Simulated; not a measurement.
# Ba2Ti2O6, r2SCAN +U: a self-consistent calculation at fixed positions

Program: an electronic-structure code (development build), plane waves with its own PAW datasets. The cell matches entry 9016084 of the Crystallography Open Database, at 0.993 times its volume per atom.

## Input

Lengths are in Å, energies in eV and positions fractional. Keys for the starting density, mixing and convergence are left out.

```yaml
crystal:
  lattice:
    - [-3.97477163, -2.83040733, 2.83913685]
    - [0.0, 0.0, 5.67827369]
    - [-3.97477163, 2.83040733, 2.83913685]
  atoms:
    - { symbol: Ba, position: [0.0, 0.0, 0.0] }
    - { symbol: Ba, position: [0.5, 0.5, 0.5] }
    - { symbol: Ti, position: [0.25, 0.2579, 0.25] }
    - { symbol: Ti, position: [0.75, 0.7579, 0.75] }
    - { symbol: O, position: [0.0, 0.4921, 0.0] }
    - { symbol: O, position: [0.5, 0.9921, 0.5] }
    - { symbol: O, position: [0.4956, 0.49811, 0.0044] }
    - { symbol: O, position: [0.9956, 0.99811, 0.5044] }
    - { symbol: O, position: [0.0044, 0.49811, 0.4956] }
    - { symbol: O, position: [0.5044, 0.99811, 0.9956] }
kpoints:
  mp_grid: { grid: [4, 4, 4], shift: [0.0, 0.0, 0.0] }
magnetization:
  spin_polarized: false
scf:
  occupations: { method: fermi_dirac }
hamiltonian:
  pseudopotentials: { kind: paw }
  xc: r2scan
  hubbard:
    projectors: all-electron-ortho-atomic
    sites: [{ species: Ti, l: d, u_eff: 5.66 }]
basis:
  ecutwfc: 500
```

## Result

- Free energy: -20358.1756 eV per cell, -2035.8176 eV per atom (its zero depends on the PAW datasets)
- Energy extrapolated to zero smearing: -20358.1756 eV per cell
- Valence electrons: 80
- k-points at the start of the run: 18
- Spin: not polarised

Electrons near each atom are the smooth valence density's integral over a sphere (radii in Å: Ba 1.40, Ti 1.40, O 0.95). The spheres may overlap, only waves up to 11 Å⁻¹ are summed, and the values aren't ionic charges.

| Atom | Electrons |
|---|---|
| Ba 1 | 7.45 |
| Ba 2 | 7.45 |
| Ti 3 | 11.53 |
| Ti 4 | 11.53 |
| O 5 | 5.79 |
| O 6 | 5.79 |
| O 7 | 5.78 |
| O 8 | 5.78 |
| O 9 | 5.78 |
| O 10 | 5.78 |

Eigenvalues of the Hubbard occupation matrices (for one spin):

- Ti 3 3d: 0.15 0.15 0.15 0.28 0.29
- Ti 4 3d: 0.15 0.15 0.15 0.28 0.29

Long-wave Fourier components of the smooth valence density, as its integral over the cell times exp(-iG·r), in electrons:

| h k l | d, Å | Re | Im |
|---|---|---|---|
| 1 1 0 | 4.009 | -16.8 | 0.92 |
| 0 1 1 | 4.009 | -16.8 | 0.92 |
| 1 0 1 | 3.975 | -16.8 | 0.00 |
| 1 2 1 | 2.839 | 10.7 | -0.93 |
| 1 0 -1 | 2.830 | 10.7 | 0.00 |
| 0 1 -1 | 2.823 | 10.7 | -1.61 |
| 1 -1 0 | 2.823 | 10.7 | 1.61 |
| 2 1 1 | 2.823 | 10.7 | -1.61 |
| 1 1 2 | 2.823 | 10.7 | -1.61 |
| 0 2 0 | 2.310 | 14.5 | 2.22 |
| 2 2 2 | 2.310 | 14.5 | 2.22 |
| 2 0 0 | 2.306 | 14.4 | 0.00 |
| 0 0 2 | 2.306 | 14.4 | 0.00 |
| 2 2 0 | 2.005 | 29.7 | -0.01 |

This state isn't known to be the ground state.
